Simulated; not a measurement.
# Se2Rh2, PBE +U with spin-orbit coupling: a self-consistent calculation at fixed positions

Program: an electronic-structure code (development build), plane waves with its own PAW datasets. The cell is strained, with displaced atoms. It was generated, and needn't be a real material.

## Input

Lengths are in Å, energies in eV and positions fractional. Keys for the starting density, mixing and convergence are left out.

```yaml
crystal:
  lattice:
    - [1.863008, 3.20225, -0.056174]
    - [-1.873274, 3.208177, 0.019338]
    - [-0.114405, -0.032221, 5.699524]
  atoms:
    - { symbol: Se, position: [0.349423, 0.357463, 0.239075] }
    - { symbol: Se, position: [0.703406, 0.591754, 0.797164] }
    - { symbol: Rh, position: [0.030779, 0.057812, 0.996554], spin: 1, spin_axis: [-0.02007, -0.00565, 0.99978] }
    - { symbol: Rh, position: [0.9119, 0.034175, 0.485078], spin: 1, spin_axis: [-0.02007, -0.00565, 0.99978] }
kpoints:
  mp_grid: { grid: [6, 6, 3], shift: [0.0, 0.5, 0.5] }
magnetization:
  noncollinear: true
  spin_orbit: true
scf:
  occupations: { method: fermi_dirac }
hamiltonian:
  pseudopotentials: { kind: paw_fr }
  xc: pbe
  hubbard:
    sites: [{ species: Rh, l: d, u_eff: 1.65 }]
    projectors: all-electron-ortho-atomic
basis:
  ecutwfc: 420
```

## Result

- Free energy: -23745.0105 eV per cell, -5936.2526 eV per atom (its zero depends on the PAW datasets)
- Energy extrapolated to zero smearing: -23744.9667 eV per cell
- Valence electrons: 66
- k-points at the start of the run: 108
- Spin: spinor wavefunctions, with every site's spin moment under 0.01 μB

Electrons near each atom are the smooth valence density's integral over a sphere (radii in Å: Se 1.40, Rh 1.40). The spheres may overlap, only waves up to 11 Å⁻¹ are summed, and the values aren't ionic charges.

| Atom | Electrons |
|---|---|
| Se 1 | 15.37 |
| Se 2 | 15.62 |
| Rh 3 | 16.87 |
| Rh 4 | 16.34 |

Eigenvalues of the Hubbard occupation matrices (spin and orbital together):

- Rh 3 4d: 0.68 0.68 0.73 0.73 0.90 0.90 0.93 0.93 0.95 0.95
- Rh 4 4d: 0.67 0.67 0.74 0.74 0.91 0.91 0.93 0.93 0.95 0.95

Long-wave Fourier components of the smooth valence density, as its integral over the cell times exp(-iG·r), in electrons:

| h k l | d, Å | Re | Im |
|---|---|---|---|
| 0 0 1 | 5.696 | 5.12 | -1.64 |
| 0 1 0 | 3.232 | 5.16 | -9.21 |
| 1 0 0 | 3.221 | 10.9 | 5.51 |
| 1 1 0 | 3.205 | 14.0 | -2.19 |
| 1 0 -1 | 2.854 | 17.6 | -7.67 |
| 0 0 2 | 2.848 | 1.38 | 6.85 |
| 0 1 1 | 2.846 | -17.1 | -3.00 |
| 1 1 -1 | 2.807 | -21.8 | -10.2 |
| 1 1 1 | 2.780 | 17.8 | -11.6 |
| 0 1 -1 | 2.776 | 10.1 | 2.19 |
| 1 0 1 | 2.757 | -17.0 | -2.34 |
| 1 0 -2 | 2.178 | 26.8 | 1.71 |
| 0 1 2 | 2.168 | 22.3 | -3.13 |
| 1 1 -2 | 2.141 | 11.9 | -3.47 |

This state isn't known to be the ground state.
